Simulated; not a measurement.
# Bi2Cd2Cl2S4, a composed functional: a self-consistent calculation at fixed positions

Program: an electronic-structure code (development build), plane waves with its own PAW datasets. The cell is a known structure type with other elements put in, at an estimated volume. It was generated, and needn't be a real material.

## Input

Lengths are in Å, energies in eV and positions fractional. Keys for the starting density, mixing and convergence are left out.

```yaml
crystal:
  lattice:
    - [0.0, 3.939021, 0.0]
    - [6.370473, -1.969511, 0.0]
    - [0.175715, 0.0, -9.408026]
  atoms:
    - { symbol: Bi, position: [0.28313, 0.56626, 0.30409] }
    - { symbol: Bi, position: [0.71687, 0.43374, 0.69591] }
    - { symbol: Cd, position: [0.0, 0.0, 0.5] }
    - { symbol: Cd, position: [0.0, 0.0, 0.0] }
    - { symbol: Cl, position: [0.63792, 0.27584, 0.0724] }
    - { symbol: Cl, position: [0.36208, 0.72416, 0.9276] }
    - { symbol: S, position: [0.9196, 0.8392, 0.2559] }
    - { symbol: S, position: [0.0804, 0.1608, 0.7441] }
    - { symbol: S, position: [0.3567, 0.7134, 0.5534] }
    - { symbol: S, position: [0.6433, 0.2866, 0.4466] }
kpoints:
  mp_grid: { grid: [5, 3, 2], shift: [0.0, 0.5, 0.5] }
magnetization:
  spin_polarized: false
scf:
  occupations: { method: fermi_dirac }
  lower_state_search: "off"
hamiltonian:
  pseudopotentials: { kind: paw }
  xc: { exchange: { slater: 0.57, b88: 0.43 }, correlation: pbe }
basis:
  ecutwfc: 420
```

## Result

- Free energy: -46281.7858 eV per cell, -4628.1786 eV per atom (its zero depends on the PAW datasets)
- Energy extrapolated to zero smearing: -46281.7858 eV per cell
- Valence electrons: 108
- k-points at the start of the run: 15
- Spin: not polarised

Electrons near each atom are the smooth valence density's integral over a sphere (radii in Å: Bi 1.40, Cd 1.40, Cl 1.28, S 1.32). The spheres may overlap, only waves up to 11 Å⁻¹ are summed, and the values aren't ionic charges.

| Atom | Electrons |
|---|---|
| Bi 1 | 12.71 |
| Bi 2 | 12.71 |
| Cd 3 | 18.75 |
| Cd 4 | 18.60 |
| Cl 5 | 6.12 |
| Cl 6 | 6.12 |
| S 7 | 5.31 |
| S 8 | 5.31 |
| S 9 | 5.29 |
| S 10 | 5.29 |

Long-wave Fourier components of the smooth valence density, as its integral over the cell times exp(-iG·r), in electrons:

| h k l | d, Å | Re | Im |
|---|---|---|---|
| 0 0 1 | 9.408 | -8.25 | 0.00 |
| 0 1 0 | 6.369 | 14.1 | 0.00 |
| 0 1 1 | 5.321 | 16.1 | 0.00 |
| 0 1 -1 | 5.229 | -1.58 | 0.00 |
| 0 0 2 | 4.704 | 20.9 | 0.00 |
| 0 1 2 | 3.818 | 30.2 | 0.00 |
| 1 0 0 | 3.763 | 22.4 | 0.00 |
| 1 -1 0 | 3.763 | 22.4 | 0.00 |
| 0 1 -2 | 3.751 | 46.1 | 0.00 |
| 1 0 1 | 3.501 | -9.07 | 0.00 |
| 1 -1 -1 | 3.501 | -9.07 | 0.00 |
| 1 0 -1 | 3.487 | 8.87 | 0.00 |
| 1 -1 1 | 3.487 | 8.87 | 0.00 |
| 0 2 0 | 3.185 | 24.2 | 0.00 |

This state isn't known to be the ground state.
